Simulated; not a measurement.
# OsPd, PBE: a self-consistent calculation at fixed positions

Program: an electronic-structure code (development build), plane waves with its own PAW datasets. The cell is a known structure type with other elements put in, then strained and with its atoms displaced. It was generated, and needn't be a real material.

## Input

Lengths are in Å, energies in eV and positions fractional. Keys for the starting density, mixing and convergence are left out.

```yaml
crystal:
  lattice:
    - [3.17436, 0.051025, 0.051187]
    - [0.051025, 2.901075, 0.053665]
    - [0.051187, 0.053665, 3.119575]
  atoms:
    - { symbol: Os, position: [0.983001, 0.018734, 0.005522] }
    - { symbol: Pd, position: [0.536074, 0.515984, 0.477031] }
kpoints:
  mp_grid: { grid: [6, 6, 6], shift: [0.0, 0.5, 0.0] }
magnetization:
  spin_polarized: false
scf:
  occupations: { method: fermi_dirac }
  lower_state_search: "off"
hamiltonian:
  pseudopotentials: { kind: paw }
  xc: pbe
basis:
  ecutwfc: 420
```

## Result

- Free energy: -18355.7668 eV per cell, -9177.8834 eV per atom (its zero depends on the PAW datasets)
- Energy extrapolated to zero smearing: -18355.7375 eV per cell
- Valence electrons: 34
- k-points at the start of the run: 108
- Spin: not polarised

Electrons near each atom are the smooth valence density's integral over a sphere (radii in Å: Os 1.40, Pd 1.40). The spheres may overlap, only waves up to 11 Å⁻¹ are summed, and the values aren't ionic charges.

| Atom | Electrons |
|---|---|
| Os 1 | 14.88 |
| Pd 2 | 17.77 |

Long-wave Fourier components of the smooth valence density, as its integral over the cell times exp(-iG·r), in electrons:

| h k l | d, Å | Re | Im |
|---|---|---|---|
| 1 0 0 | 3.172 | -2.30 | 3.76 |
| 0 0 1 | 3.117 | -2.45 | -2.06 |
| 0 1 0 | 2.899 | -2.60 | 0.11 |
| 1 0 1 | 2.259 | 14.9 | -0.27 |
| 1 0 -1 | 2.189 | 13.7 | -2.19 |
| 1 1 0 | 2.175 | 13.7 | -2.73 |
| 0 1 1 | 2.160 | 14.0 | -0.52 |
| 1 -1 0 | 2.106 | 13.3 | 0.24 |
| 0 1 -1 | 2.087 | 13.0 | -2.35 |
| 1 1 1 | 1.825 | -1.99 | 0.96 |
| 1 -1 -1 | 1.748 | -1.92 | 2.55 |
| 1 1 -1 | 1.745 | -1.37 | 2.74 |
| 1 -1 1 | 1.741 | -2.06 | 0.61 |
| 2 0 0 | 1.586 | 7.30 | -1.47 |

This state isn't known to be the ground state.
